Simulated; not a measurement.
# B2N4Li6, a composed functional: a self-consistent calculation at fixed positions

Program: an electronic-structure code (development build), plane waves with its own PAW datasets. The cell is a known structure type with other elements put in, at an estimated volume, with no exact symmetry. It was generated, and needn't be a real material.

## Input

Lengths are in Å, energies in eV and positions fractional. Keys for the starting density, mixing and convergence are left out.

```yaml
crystal:
  lattice:
    - [4.83483724, 0.00909424, 0.01235837]
    - [0.00909424, 4.89714208, 0.01237962]
    - [0.01399651, 0.01402079, 5.42873511]
  atoms:
    - { symbol: B, position: [0.017595, 0.993659, 0.005065] }
    - { symbol: B, position: [0.499458, 0.472058, 0.489156] }
    - { symbol: "N", position: [0.310758, 0.288193, 0.520631] }
    - { symbol: "N", position: [0.194228, 0.794825, 0.0] }
    - { symbol: "N", position: [0.71201, 0.703956, 0.513843] }
    - { symbol: "N", position: [0.796314, 0.208321, 0.006988] }
    - { symbol: Li, position: [0.982967, 0.493708, 0.228086] }
    - { symbol: Li, position: [0.993451, 0.508275, 0.752843] }
    - { symbol: Li, position: [0.500892, 0.021334, 0.25444] }
    - { symbol: Li, position: [0.499427, 0.987418, 0.767054] }
    - { symbol: Li, position: [0.005151, 0.018061, 0.497971] }
    - { symbol: Li, position: [0.512167, 0.490114, 0.989405] }
kpoints:
  mp_grid: { grid: [4, 4, 4], shift: [0.5, 0.5, 0.0] }
magnetization:
  spin_polarized: false
scf:
  occupations: { method: fermi_dirac }
  lower_state_search: "off"
hamiltonian:
  pseudopotentials: { kind: paw }
  xc: { exchange: r2scan, correlation: pbe }
basis:
  ecutwfc: 500
```

## Result

- Free energy: -3093.4345 eV per cell, -257.7862 eV per atom (its zero depends on the PAW datasets)
- Energy extrapolated to zero smearing: -3093.4345 eV per cell
- Valence electrons: 44
- k-points at the start of the run: 32
- Spin: not polarised

Electrons near each atom are the smooth valence density's integral over a sphere (radii in Å: B 1.15, N 1.02, Li 1.40). The spheres may overlap, only waves up to 11 Å⁻¹ are summed, and the values aren't ionic charges.

| Atom | Electrons |
|---|---|
| B 1 | 4.10 |
| B 2 | 3.98 |
| N 3 | 5.18 |
| N 4 | 5.18 |
| N 5 | 4.88 |
| N 6 | 4.97 |
| Li 7 | 3.02 |
| Li 8 | 3.05 |
| Li 9 | 2.97 |
| Li 10 | 3.02 |
| Li 11 | 2.91 |
| Li 12 | 2.96 |

Long-wave Fourier components of the smooth valence density, as its integral over the cell times exp(-iG·r), in electrons:

| h k l | d, Å | Re | Im |
|---|---|---|---|
| 0 0 1 | 5.429 | 0.58 | 0.73 |
| 0 1 0 | 4.897 | 0.05 | -0.84 |
| 1 0 0 | 4.835 | 0.07 | 0.58 |
| 0 1 1 | 3.645 | 2.66 | 0.06 |
| 0 1 -1 | 3.627 | 3.90 | 0.89 |
| 1 0 1 | 3.620 | 4.77 | -0.42 |
| 1 0 -1 | 3.601 | 3.83 | 0.40 |
| 1 1 0 | 3.447 | 0.06 | 0.16 |
| 1 -1 0 | 3.434 | 0.01 | -2.07 |
| 1 1 1 | 2.920 | 12.6 | -1.11 |
| 1 -1 1 | 2.902 | -13.3 | 0.87 |
| 1 -1 -1 | 2.902 | -13.0 | -0.81 |
| 1 1 -1 | 2.900 | 12.4 | 0.54 |
| 0 0 2 | 2.714 | 11.2 | -1.25 |

This state isn't known to be the ground state.
